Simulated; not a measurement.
# Ba2H4O4, PBE with spin-orbit coupling: a self-consistent calculation at fixed positions

Program: an electronic-structure code (development build), plane waves with its own PAW datasets. The cell is a known structure type with other elements put in, at an estimated volume. It was generated, and needn't be a real material.

## Input

Lengths are in Å, energies in eV and positions fractional. Keys for the starting density, mixing and convergence are left out.

```yaml
crystal:
  lattice:
    - [0.0, 5.391108, 0.0]
    - [5.391108, 0.0, 0.0]
    - [2.695554, 2.695554, -4.74101]
  atoms:
    - { symbol: Ba, position: [0.875, 0.125, 0.75] }
    - { symbol: Ba, position: [0.125, 0.875, 0.25] }
    - { symbol: H, position: [0.5, 0.5, 0.0] }
    - { symbol: H, position: [0.5, 0.0, 0.5] }
    - { symbol: H, position: [0.0, 0.5, 0.0] }
    - { symbol: H, position: [0.5, 0.5, 0.5] }
    - { symbol: O, position: [0.385, 0.135, 0.73] }
    - { symbol: O, position: [0.135, 0.385, 0.23] }
    - { symbol: O, position: [0.615, 0.865, 0.27] }
    - { symbol: O, position: [0.865, 0.615, 0.77] }
kpoints:
  mp_grid: { grid: [4, 4, 4], shift: [0.0, 0.0, 0.0] }
magnetization:
  noncollinear: true
  spin_orbit: true
scf:
  occupations: { method: fermi_dirac, width: 0.0253 }
hamiltonian:
  pseudopotentials: { kind: paw_fr }
  xc: pbe
basis:
  ecutwfc: 420
```

## Result

- Free energy: -14239.5942 eV per cell, -1423.9594 eV per atom (its zero depends on the PAW datasets)
- Energy extrapolated to zero smearing: -14239.5942 eV per cell
- Valence electrons: 48
- k-points at the start of the run: 13
- Spin: spinor wavefunctions, with every site's spin moment under 0.01 μB

Electrons near each atom are the smooth valence density's integral over a sphere (radii in Å: Ba 1.40, H 0.66, O 0.95). The spheres may overlap, only waves up to 11 Å⁻¹ are summed, and the values aren't ionic charges.

| Atom | Electrons |
|---|---|
| Ba 1 | 7.48 |
| Ba 2 | 7.48 |
| H 3 | 0.41 |
| H 4 | 0.41 |
| H 5 | 0.41 |
| H 6 | 0.41 |
| O 7 | 5.50 |
| O 8 | 5.50 |
| O 9 | 5.50 |
| O 10 | 5.50 |

Long-wave Fourier components of the smooth valence density, as its integral over the cell times exp(-iG·r), in electrons:

| h k l | d, Å | Re | Im |
|---|---|---|---|
| 0 1 0 | 4.687 | 6.27 | 0.00 |
| 0 1 1 | 4.687 | 6.27 | 0.00 |
| 1 0 0 | 4.687 | 6.27 | 0.00 |
| 1 0 1 | 4.687 | -6.27 | 0.00 |
| 1 1 0 | 2.971 | -10.9 | 0.00 |
| 1 1 2 | 2.971 | 10.9 | 0.00 |
| 1 -1 1 | 2.971 | 10.9 | 0.00 |
| 1 -1 -1 | 2.971 | -10.9 | 0.00 |
| 0 1 2 | 2.727 | -7.20 | 0.00 |
| 0 1 -1 | 2.727 | -7.20 | 0.00 |
| 1 0 2 | 2.727 | -7.20 | 0.00 |
| 1 0 -1 | 2.727 | 7.20 | 0.00 |
| 0 2 1 | 2.696 | 22.3 | 0.00 |
| 2 0 1 | 2.696 | -22.3 | 0.00 |

This state isn't known to be the ground state.
